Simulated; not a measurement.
# Pr2Br2, a composed functional: a self-consistent calculation at fixed positions

Program: an electronic-structure code (development build), plane waves with its own PAW datasets. The cell is a known structure type with other elements put in, at an estimated volume. It was generated, and needn't be a real material.

## Input

Lengths are in Å, energies in eV and positions fractional. Keys for the starting density, mixing and convergence are left out.

```yaml
crystal:
  lattice:
    - [4.13649106, 0.0, 0.0]
    - [0.0, 4.13649106, 0.0]
    - [0.0, 0.0, 7.36963547]
  atoms:
    - { symbol: Pr, position: [0.0, 0.5, 0.146], spin: 2.0 }
    - { symbol: Pr, position: [0.5, 0.0, 0.854], spin: -2.0 }
    - { symbol: Br, position: [0.0, 0.5, 0.695], spin: 0.0 }
    - { symbol: Br, position: [0.5, 0.0, 0.305], spin: 0.0 }
kpoints:
  mp_grid: { grid: [4, 4, 3], shift: [0, 0, 0] }
magnetization:
  spin_polarized: true
scf:
  occupations: { method: fermi_dirac }
hamiltonian:
  pseudopotentials: { kind: paw }
  xc:
    exchange: pbe
    correlation: pbe
    exx: { coeff: 0.416, omega: 0.156 }
basis:
  ecutwfc: 420
```

## Result

- Free energy: -19458.4201 eV per cell, -4864.6050 eV per atom (its zero depends on the PAW datasets)
- Energy extrapolated to zero smearing: -19458.4189 eV per cell
- Valence electrons: 40
- k-points at the start of the run: 12
- Spin: collinear
- Total spin moment of the cell: about 0.0 μB

Electrons near each atom are the smooth valence density's integral over a sphere (radii in Å: Pr 1.40, Br 1.40). The spheres may overlap, only waves up to 11 Å⁻¹ are summed, and the values aren't ionic charges. The spin moments are the program's own, from other spheres that don't overlap.

| Atom | Electrons | Spin moment, μB |
|---|---|---|
| Pr 1 | 10.31 | 2.07 |
| Pr 2 | 10.31 | -2.07 |
| Br 3 | 6.16 | 0.00 |
| Br 4 | 6.16 | 0.00 |

Long-wave Fourier components of the smooth valence density, as its integral over the cell times exp(-iG·r), in electrons:

| h k l | d, Å | Re | Im |
|---|---|---|---|
| 0 0 1 | 7.370 | 9.47 | 0.00 |
| 0 0 2 | 3.685 | -9.24 | 0.00 |
| 0 1 1 | 3.607 | 0.00 | 3.81 |
| 0 1 -1 | 3.607 | 0.00 | -3.81 |
| 1 0 1 | 3.607 | 0.00 | -3.81 |
| 1 0 -1 | 3.607 | 0.00 | 3.81 |
| 1 1 0 | 2.925 | -15.8 | 0.00 |
| 1 -1 0 | 2.925 | -15.8 | 0.00 |
| 0 1 2 | 2.751 | 0.00 | 12.6 |
| 0 1 -2 | 2.751 | 0.00 | -12.6 |
| 1 0 2 | 2.751 | 0.00 | -12.6 |
| 1 0 -2 | 2.751 | 0.00 | 12.6 |
| 1 1 1 | 2.719 | -3.94 | 0.00 |
| 1 1 -1 | 2.719 | -3.94 | 0.00 |

This state isn't known to be the ground state. An open f shell has many self-consistent states, and a run often ends in a higher one.
